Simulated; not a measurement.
# CoCl2F2H4, a composed functional: a self-consistent calculation at fixed positions

Program: an electronic-structure code (development build), plane waves with its own PAW datasets. The cell is a known structure type with other elements put in, at an estimated volume. It was generated, and needn't be a real material.

## Input

Lengths are in Å, energies in eV and positions fractional. Keys for the starting density, mixing and convergence are left out.

```yaml
crystal:
  lattice:
    - [3.73569, 4.38974, 0.0]
    - [3.73569, -4.38974, 0.0]
    - [0.483188, 0.0, -3.630962]
  atoms:
    - { symbol: Co, position: [0.0, 0.0, 0.0] }
    - { symbol: Cl, position: [0.2373, 0.2373, 0.4418] }
    - { symbol: Cl, position: [0.7627, 0.7627, 0.5582] }
    - { symbol: F, position: [0.2378, 0.7622, 0.0] }
    - { symbol: F, position: [0.7622, 0.2378, 0.0] }
    - { symbol: H, position: [0.376155, 0.759709, 0.818848] }
    - { symbol: H, position: [0.240291, 0.623845, 0.181152] }
    - { symbol: H, position: [0.623845, 0.240291, 0.181152] }
    - { symbol: H, position: [0.759709, 0.376155, 0.818848] }
kpoints:
  mp_grid: { grid: [2, 2, 3], shift: [0, 0, 0] }
magnetization:
  spin_polarized: false
scf:
  occupations: { method: fermi_dirac, width: 0.0554 }
hamiltonian:
  pseudopotentials: { kind: paw }
  xc:
    exchange: pbe
    correlation: pbe
    exx: { coeff: 0.16, omega: 0.253 }
basis:
  ecutwfc: 420
```

## Result

The hybrid ran on the mesh above. Its free energy and density were then corrected to a 3×3×5 mesh, by adding the change that a PBE run showed between the two meshes.

- Free energy: -8958.0405 eV per cell, -995.3378 eV per atom (its zero depends on the PAW datasets)
- Valence electrons: 49
- k-points at the start of the run: 6
- Spin: not polarised

Electrons near each atom are the smooth valence density's integral over a sphere (radii in Å: Co 1.39, Cl 1.28, F 0.96, H 0.66). The spheres may overlap, only waves up to 11 Å⁻¹ are summed, and the values aren't ionic charges.

| Atom | Electrons |
|---|---|
| Co 1 | 16.40 |
| Cl 2 | 6.19 |
| Cl 3 | 6.19 |
| F 4 | 6.93 |
| F 5 | 6.93 |
| H 6 | 0.91 |
| H 7 | 0.91 |
| H 8 | 0.91 |
| H 9 | 0.91 |

Long-wave Fourier components of the smooth valence density, as its integral over the cell times exp(-iG·r), in electrons:

| h k l | d, Å | Re | Im |
|---|---|---|---|
| 0 1 0 | 5.661 | 16.3 | 0.00 |
| 1 0 0 | 5.661 | 16.3 | 0.00 |
| 1 -1 0 | 4.390 | 10.9 | 0.00 |
| 1 1 0 | 3.703 | 18.1 | 0.00 |
| 0 0 1 | 3.631 | 18.0 | 0.00 |
| 0 1 1 | 3.207 | 10.1 | 0.00 |
| 1 0 1 | 3.207 | 10.1 | 0.00 |
| 0 1 -1 | 2.925 | 15.3 | 0.00 |
| 1 0 -1 | 2.925 | 15.3 | 0.00 |
| 0 2 0 | 2.830 | -5.07 | 0.00 |
| 2 0 0 | 2.830 | -5.07 | 0.00 |
| 1 -1 1 | 2.798 | -4.33 | 0.00 |
| 1 -1 -1 | 2.798 | -4.33 | 0.00 |
| 1 1 1 | 2.783 | 29.4 | 0.00 |

This state isn't known to be the ground state.
